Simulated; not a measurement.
# CePt3, r2SCAN: a self-consistent calculation at fixed positions

Program: an electronic-structure code (development build), plane waves with its own PAW datasets. The cell is a known structure type with other elements put in, then strained and with its atoms displaced. It was generated, and needn't be a real material.

## Input

Lengths are in Å, energies in eV and positions fractional. Keys for the starting density, mixing and convergence are left out.

```yaml
crystal:
  lattice:
    - [4.311792, 0.006574, 0.00996]
    - [0.006574, 4.304677, 0.031908]
    - [0.00996, 0.031908, 4.301391]
  atoms:
    - { symbol: Ce, position: [0.043085, 0.014893, 0.002964] }
    - { symbol: Pt, position: [0.971118, 0.514043, 0.499628] }
    - { symbol: Pt, position: [0.507199, 0.009058, 0.501542] }
    - { symbol: Pt, position: [0.481231, 0.522063, 0.002438] }
kpoints:
  mp_grid: { grid: [4, 4, 4], shift: [0.5, 0.0, 0.5] }
magnetization:
  spin_polarized: false
scf:
  occupations: { method: fermi_dirac }
  lower_state_search: standard
hamiltonian:
  pseudopotentials: { kind: paw }
  xc: r2scan
basis:
  ecutwfc: 500
```

## Result

- Free energy: -44203.5641 eV per cell, -11050.8910 eV per atom (its zero depends on the PAW datasets)
- Energy extrapolated to zero smearing: -44203.4963 eV per cell
- Valence electrons: 66
- k-points at the start of the run: 32
- Spin: not polarised

Electrons near each atom are the smooth valence density's integral over a sphere (radii in Å: Ce 1.40, Pt 1.40). The spheres may overlap, only waves up to 11 Å⁻¹ are summed, and the values aren't ionic charges.

| Atom | Electrons |
|---|---|
| Ce 1 | 9.35 |
| Pt 2 | 16.87 |
| Pt 3 | 16.89 |
| Pt 4 | 16.89 |

Long-wave Fourier components of the smooth valence density, as its integral over the cell times exp(-iG·r), in electrons:

| h k l | d, Å | Re | Im |
|---|---|---|---|
| 1 0 0 | 4.312 | -7.15 | -0.48 |
| 0 1 0 | 4.304 | -6.65 | 1.70 |
| 0 0 1 | 4.301 | -6.78 | -0.25 |
| 0 1 1 | 3.065 | -6.36 | 0.98 |
| 1 0 1 | 3.052 | -6.40 | -5.12 |
| 1 1 0 | 3.051 | -6.64 | -1.78 |
| 1 -1 0 | 3.042 | -6.48 | -1.09 |
| 1 0 -1 | 3.038 | -6.30 | -5.00 |
| 0 1 -1 | 3.020 | -6.39 | 0.55 |
| 1 1 1 | 2.505 | 29.5 | -1.60 |
| 1 -1 -1 | 2.492 | 28.9 | 4.45 |
| 1 -1 1 | 2.475 | 28.7 | 3.92 |
| 1 1 -1 | 2.472 | 29.1 | -1.06 |
| 2 0 0 | 2.156 | 22.7 | 2.63 |

This state isn't known to be the ground state.
